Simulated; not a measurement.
# Ga2S2Hf2Se, Hartree-Fock: a self-consistent calculation at fixed positions

Program: an electronic-structure code (development build), plane waves with its own PAW datasets. The cell is a crystal's, with a point defect. It was generated, and needn't be a real material.

## Input

Lengths are in Å, energies in eV and positions fractional. Keys for the starting density, mixing and convergence are left out.

```yaml
crystal:
  lattice:
    - [3.83504, 0.014461, 0.031304]
    - [0.014461, 3.793801, -0.012674]
    - [0.071145, -0.028806, 8.699022]
  atoms:
    - { symbol: Ga, position: [0.995595, 0.018818, 0.997515] }
    - { symbol: Ga, position: [0.484873, 0.596632, 0.028082] }
    - { symbol: S, position: [0.000509, 0.495881, 0.601679] }
    - { symbol: S, position: [0.469389, 0.018064, 0.414946] }
    - { symbol: Hf, position: [0.038034, 0.427208, 0.27421] }
    - { symbol: Hf, position: [0.53587, 0.027639, 0.724036] }
    - { symbol: Se, position: [0.055376, 0.431994, 0.844214] }
kpoints:
  mp_grid: { grid: [3, 3, 1], shift: [0, 0, 0] }
magnetization:
  spin_polarized: false
scf:
  occupations: { method: fermi_dirac }
hamiltonian:
  pseudopotentials: { kind: paw }
  xc: hf
basis:
  ecutwfc: 420
```

## Result

The hybrid ran on the mesh above. Its free energy and density were then corrected to a 5×5×2 mesh, by adding the change that a PBE run showed between the two meshes.

- Free energy: -45883.8292 eV per cell, -6554.8327 eV per atom (its zero depends on the PAW datasets)
- Valence electrons: 106
- k-points at the start of the run: 5
- Spin: not polarised

Electrons near each atom are the smooth valence density's integral over a sphere (radii in Å: Ga 1.40, S 1.32, Hf 1.40, Se 1.40). The spheres may overlap, only waves up to 11 Å⁻¹ are summed, and the values aren't ionic charges.

| Atom | Electrons |
|---|---|
| Ga 1 | 12.74 |
| Ga 2 | 12.30 |
| S 3 | 5.72 |
| S 4 | 5.48 |
| Hf 5 | 23.50 |
| Hf 6 | 23.68 |
| Se 7 | 16.09 |

Long-wave Fourier components of the smooth valence density, as its integral over the cell times exp(-iG·r), in electrons:

| h k l | d, Å | Re | Im |
|---|---|---|---|
| 0 0 1 | 8.698 | 16.2 | 10.9 |
| 0 0 2 | 4.349 | -20.3 | 7.90 |
| 1 0 0 | 3.835 | 11.7 | -5.94 |
| 0 1 0 | 3.794 | -7.75 | -13.2 |
| 1 0 1 | 3.530 | 1.08 | -23.8 |
| 1 0 -1 | 3.488 | 12.5 | 18.9 |
| 0 1 -1 | 3.486 | -4.76 | -20.1 |
| 0 1 1 | 3.469 | -4.83 | 27.7 |
| 1 0 2 | 2.900 | 2.27 | 19.0 |
| 0 0 3 | 2.899 | 22.0 | -2.03 |
| 0 1 -2 | 2.868 | -2.51 | 26.3 |
| 1 0 -2 | 2.853 | -9.28 | -17.1 |
| 0 1 2 | 2.849 | 11.9 | 3.89 |
| 1 1 0 | 2.707 | -29.0 | -3.24 |

This state isn't known to be the ground state.
